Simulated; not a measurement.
# PInMg3, r2SCAN: a self-consistent calculation at fixed positions

Program: an electronic-structure code (development build), plane waves with its own PAW datasets. The cell is a known structure type with other elements put in, at an estimated volume. It was generated, and needn't be a real material.

## Input

Lengths are in Å, energies in eV and positions fractional. Keys for the starting density, mixing and convergence are left out.

```yaml
crystal:
  lattice:
    - [4.303865, 0.0, 0.0]
    - [0.0, 4.303865, 0.0]
    - [0.0, 0.0, 4.303865]
  atoms:
    - { symbol: P, position: [0.0, 0.0, 0.0] }
    - { symbol: In, position: [0.5, 0.5, 0.5] }
    - { symbol: Mg, position: [0.0, 0.5, 0.5] }
    - { symbol: Mg, position: [0.5, 0.0, 0.5] }
    - { symbol: Mg, position: [0.5, 0.5, 0.0] }
kpoints:
  mp_grid: { grid: [4, 4, 4], shift: [0.0, 0.0, 0.0] }
magnetization:
  spin_polarized: false
scf:
  occupations: { method: gaussian, width: 0.0147 }
  lower_state_search: "off"
hamiltonian:
  pseudopotentials: { kind: paw }
  xc: r2scan
basis:
  ecutwfc: 500
```

## Result

- Free energy: -12140.4001 eV per cell, -2428.0800 eV per atom (its zero depends on the PAW datasets)
- Energy extrapolated to zero smearing: -12140.3998 eV per cell
- Valence electrons: 48
- k-points at the start of the run: 10
- Spin: not polarised

Electrons near each atom are the smooth valence density's integral over a sphere (radii in Å: P 1.39, In 1.40, Mg 1.40). The spheres may overlap, only waves up to 11 Å⁻¹ are summed, and the values aren't ionic charges.

| Atom | Electrons |
|---|---|
| P 1 | 4.29 |
| In 2 | 12.84 |
| Mg 3 | 9.82 |
| Mg 4 | 9.82 |
| Mg 5 | 9.82 |

Long-wave Fourier components of the smooth valence density, as its integral over the cell times exp(-iG·r), in electrons:

| h k l | d, Å | Re | Im |
|---|---|---|---|
| 0 0 1 | 4.304 | -14.9 | 0.00 |
| 0 1 0 | 4.304 | -14.9 | 0.00 |
| 1 0 0 | 4.304 | -14.9 | 0.00 |
| 0 1 1 | 3.043 | 2.46 | 0.00 |
| 0 1 -1 | 3.043 | 2.46 | 0.00 |
| 1 0 1 | 3.043 | 2.46 | 0.00 |
| 1 0 -1 | 3.043 | 2.46 | 0.00 |
| 1 1 0 | 3.043 | 2.46 | 0.00 |
| 1 -1 0 | 3.043 | 2.46 | 0.00 |
| 1 1 1 | 2.485 | 14.2 | 0.00 |
| 1 1 -1 | 2.485 | 14.2 | 0.00 |
| 1 -1 1 | 2.485 | 14.2 | 0.00 |
| 1 -1 -1 | 2.485 | 14.2 | 0.00 |
| 0 0 2 | 2.152 | 23.4 | 0.00 |

This state isn't known to be the ground state.
